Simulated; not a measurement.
# Mg4In4, r2SCAN: a self-consistent calculation at fixed positions

Program: an electronic-structure code (development build), plane waves with its own PAW datasets. The cell is disordered. It was generated, and needn't be a real material.

## Input

Lengths are in Å, energies in eV and positions fractional. Keys for the starting density, mixing and convergence are left out.

```yaml
crystal:
  lattice:
    - [5.501634, 1.979619, 0.705384]
    - [0.057617, 5.912405, 0.308712]
    - [0.493799, 0.775021, 6.130159]
  atoms:
    - { symbol: Mg, position: [0.180625, 0.409544, 0.078877] }
    - { symbol: Mg, position: [0.193518, 0.181738, 0.628051] }
    - { symbol: Mg, position: [0.92809, 0.690538, 0.489043] }
    - { symbol: Mg, position: [0.643468, 0.939568, 0.134248] }
    - { symbol: In, position: [0.171089, 0.911567, 0.076603] }
    - { symbol: In, position: [0.773664, 0.22509, 0.423193] }
    - { symbol: In, position: [0.727559, 0.405339, 0.953823] }
    - { symbol: In, position: [0.386846, 0.638349, 0.636607] }
kpoints:
  mp_grid: { grid: [4, 3, 3], shift: [0.0, 0.0, 0.5] }
magnetization:
  spin_polarized: false
scf:
  occupations: { method: fermi_dirac }
  lower_state_search: "off"
hamiltonian:
  pseudopotentials: { kind: paw }
  xc: r2scan
basis:
  ecutwfc: 500
```

## Result

- Free energy: -30152.7789 eV per cell, -3769.0974 eV per atom (its zero depends on the PAW datasets)
- Energy extrapolated to zero smearing: -30152.7300 eV per cell
- Valence electrons: 92
- k-points at the start of the run: 19
- Spin: not polarised

Electrons near each atom are the smooth valence density's integral over a sphere (radii in Å: Mg 1.40, In 1.40). The spheres may overlap, only waves up to 11 Å⁻¹ are summed, and the values aren't ionic charges.

| Atom | Electrons |
|---|---|
| Mg 1 | 8.88 |
| Mg 2 | 8.84 |
| Mg 3 | 8.88 |
| Mg 4 | 8.84 |
| In 5 | 11.54 |
| In 6 | 11.50 |
| In 7 | 11.51 |
| In 8 | 11.49 |

Long-wave Fourier components of the smooth valence density, as the integral over the cell of the density times exp(-iG·r), in electrons:

| h k l | d, Å | Re | Im |
|---|---|---|---|
| 0 0 1 | 5.992 | 2.08 | -3.79 |
| 0 1 0 | 5.514 | -3.88 | -4.04 |
| 1 0 0 | 5.417 | 6.17 | -0.63 |
| 1 1 0 | 4.698 | 9.49 | -5.67 |
| 1 0 1 | 4.455 | 6.40 | -8.50 |
| 0 1 1 | 4.286 | 1.86 | -12.6 |
| 1 1 1 | 4.252 | 8.71 | 0.26 |
| 0 1 -1 | 3.862 | 1.81 | 9.29 |
| 1 0 -1 | 3.689 | -12.2 | 1.53 |
| 1 -1 0 | 3.359 | -5.40 | 1.54 |
| 1 1 -1 | 3.315 | -11.3 | -9.08 |
| 1 -1 1 | 2.998 | -1.08 | 6.34 |
| 0 0 2 | 2.996 | 23.6 | -22.3 |
| 1 1 2 | 2.875 | 3.25 | 11.5 |

This state isn't known to be the ground state.
